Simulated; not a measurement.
# Fe2O2Cl2Y3Ga3Mg3, PBE: a self-consistent calculation at fixed positions

Program: an electronic-structure code (development build), plane waves with its own PAW datasets. The cell is a stack of two films. It was generated, and needn't be a real material.

## Input

Lengths are in Å, energies in eV and positions fractional. Keys for the starting density, mixing and convergence are left out.

```yaml
crystal:
  lattice:
    - [4.735452, -0.01308, 0.02644]
    - [-0.021142, 7.57397, 0.005536]
    - [0.048718, 0.006311, 8.633832]
  atoms:
    - { symbol: Fe, position: [0.198634, 0.266598, 0.243907] }
    - { symbol: Fe, position: [0.713308, 0.060607, 0.261655] }
    - { symbol: O, position: [0.430603, 0.061473, 0.086648] }
    - { symbol: O, position: [0.912417, 0.235702, 0.078129] }
    - { symbol: Cl, position: [0.404141, 0.464893, 0.08378] }
    - { symbol: Cl, position: [0.946127, 0.860725, 0.081942] }
    - { symbol: "Y", position: [0.267789, 0.54837, 0.534011] }
    - { symbol: "Y", position: [0.274895, 0.692166, 0.896239] }
    - { symbol: "Y", position: [0.280329, 0.021747, 0.638913] }
    - { symbol: Ga, position: [0.743348, 0.28477, 0.48785] }
    - { symbol: Ga, position: [0.74366, 0.760862, 0.695733] }
    - { symbol: Ga, position: [0.223443, 0.262996, 0.902871] }
    - { symbol: Mg, position: [0.765708, 0.390773, 0.758502] }
    - { symbol: Mg, position: [0.775144, 0.019006, 0.922584] }
    - { symbol: Mg, position: [0.830805, 0.888164, 0.431897] }
kpoints:
  mp_grid: { grid: [4, 3, 2], shift: [0.5, 0.5, 0.0] }
magnetization:
  spin_polarized: false
scf:
  occupations: { method: fermi_dirac }
  lower_state_search: "off"
hamiltonian:
  pseudopotentials: { kind: paw }
  xc: pbe
basis:
  ecutwfc: 420
```

## Result

- Free energy: -40918.8385 eV per cell, -2727.9226 eV per atom (its zero depends on the PAW datasets)
- Energy extrapolated to zero smearing: -40918.6028 eV per cell
- Valence electrons: 160
- k-points at the start of the run: 12
- Spin: not polarised

Electrons near each atom are the smooth valence density's integral over a sphere (radii in Å: Fe 1.40, O 0.95, Cl 1.28, Y 1.40, Ga 1.40, Mg 1.40). The spheres may overlap, only waves up to 11 Å⁻¹ are summed, and the values aren't ionic charges.

| Atom | Electrons |
|---|---|
| Fe 1 | 15.43 |
| Fe 2 | 15.69 |
| O 3 | 5.52 |
| O 4 | 5.57 |
| Cl 5 | 6.38 |
| Cl 6 | 6.44 |
| Y 7 | 8.81 |
| Y 8 | 8.99 |
| Y 9 | 8.85 |
| Ga 10 | 11.98 |
| Ga 11 | 12.21 |
| Ga 12 | 12.10 |
| Mg 13 | 9.04 |
| Mg 14 | 9.60 |
| Mg 15 | 9.46 |

Long-wave Fourier components of the smooth valence density, as its integral over the cell times exp(-iG·r), in electrons:

| h k l | d, Å | Re | Im |
|---|---|---|---|
| 0 0 1 | 8.633 | 6.48 | 0.58 |
| 0 1 0 | 7.574 | 19.6 | -27.5 |
| 0 1 1 | 5.698 | -18.2 | -23.9 |
| 0 1 -1 | 5.689 | 28.2 | 8.18 |
| 1 0 0 | 4.735 | 5.17 | 12.0 |
| 0 0 2 | 4.317 | -1.42 | -1.32 |
| 1 0 1 | 4.171 | 0.26 | -20.2 |
| 1 0 -1 | 4.132 | 2.22 | -15.1 |
| 1 -1 0 | 4.025 | 11.8 | 25.7 |
| 1 1 0 | 4.005 | -6.21 | 21.1 |
| 0 2 0 | 3.787 | -13.3 | 6.90 |
| 0 1 2 | 3.753 | 0.42 | 6.59 |
| 0 1 -2 | 3.748 | -9.91 | 3.38 |
| 1 -1 1 | 3.660 | 24.9 | 6.66 |

This state isn't known to be the ground state.
